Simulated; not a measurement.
# Mn2Se4Cs4, r2SCANh: a self-consistent calculation at fixed positions

Program: an electronic-structure code (development build), plane waves with its own PAW datasets. The cell matches entry 1539896 of the Crystallography Open Database, at 1.045 times its volume per atom.

## Input

Lengths are in Å, energies in eV and positions fractional. Keys for the starting density, mixing and convergence are left out.

```yaml
crystal:
  lattice:
    - [0.0, 0.0, 6.78273]
    - [7.701098, 0.0, 0.0]
    - [3.850549, 7.267283, -3.391365]
  atoms:
    - { symbol: Mn, position: [0.25, 0.0, 0.0] }
    - { symbol: Mn, position: [0.75, 0.0, 0.0] }
    - { symbol: Se, position: [0.90209, 0.27841, 0.80418] }
    - { symbol: Se, position: [0.09791, 0.72159, 0.19582] }
    - { symbol: Se, position: [0.59791, 0.08259, 0.19582] }
    - { symbol: Se, position: [0.40209, 0.91741, 0.80418] }
    - { symbol: Cs, position: [0.14886, 0.19093, 0.29772] }
    - { symbol: Cs, position: [0.85114, 0.80907, 0.70228] }
    - { symbol: Cs, position: [0.35114, 0.48865, 0.70228] }
    - { symbol: Cs, position: [0.64886, 0.51135, 0.29772] }
kpoints:
  mp_grid: { grid: [2, 2, 2], shift: [0, 0, 0] }
magnetization:
  spin_polarized: false
scf:
  occupations: { method: fermi_dirac }
hamiltonian:
  pseudopotentials: { kind: paw }
  xc: r2scanh
basis:
  ecutwfc: 500
```

## Result

The hybrid ran on the mesh above. Its free energy and density were then corrected to a 3×3×3 mesh, by adding the change that an r2SCAN run showed between the two meshes.

- Free energy: -52466.2038 eV per cell, -5246.6204 eV per atom (its zero depends on the PAW datasets)
- Valence electrons: 130
- k-points at the start of the run: 5
- Spin: not polarised

Electrons near each atom are the smooth valence density's integral over a sphere (radii in Å: Mn 1.40, Se 1.40, Cs 1.40). The spheres may overlap, only waves up to 11 Å⁻¹ are summed, and the values aren't ionic charges.

| Atom | Electrons |
|---|---|
| Mn 1 | 14.08 |
| Mn 2 | 14.08 |
| Se 3 | 15.03 |
| Se 4 | 15.03 |
| Se 5 | 15.03 |
| Se 6 | 15.03 |
| Cs 7 | 6.69 |
| Cs 8 | 6.69 |
| Cs 9 | 6.69 |
| Cs 10 | 6.69 |

Long-wave Fourier components of the smooth valence density, as its integral over the cell times exp(-iG·r), in electrons:

| h k l | d, Å | Re | Im |
|---|---|---|---|
| 0 0 1 | 7.267 | 39.5 | 0.00 |
| 0 1 0 | 6.805 | 39.3 | 0.00 |
| 0 1 1 | 6.805 | 39.3 | 0.00 |
| 1 1 1 | 4.169 | 28.9 | 0.00 |
| 1 1 -1 | 4.169 | -28.9 | 0.00 |
| 1 -1 0 | 4.169 | -28.9 | 0.00 |
| 1 -1 -2 | 4.169 | 28.9 | 0.00 |
| 0 1 2 | 4.101 | 27.6 | 0.00 |
| 0 1 -1 | 4.101 | 27.6 | 0.00 |
| 0 2 1 | 3.850 | -16.6 | 0.00 |
| 0 0 2 | 3.634 | -28.9 | 0.00 |
| 0 2 0 | 3.402 | 13.7 | 0.00 |
| 0 2 2 | 3.402 | 13.7 | 0.00 |
| 2 0 -1 | 3.391 | 39.9 | 0.00 |

This state isn't known to be the ground state.
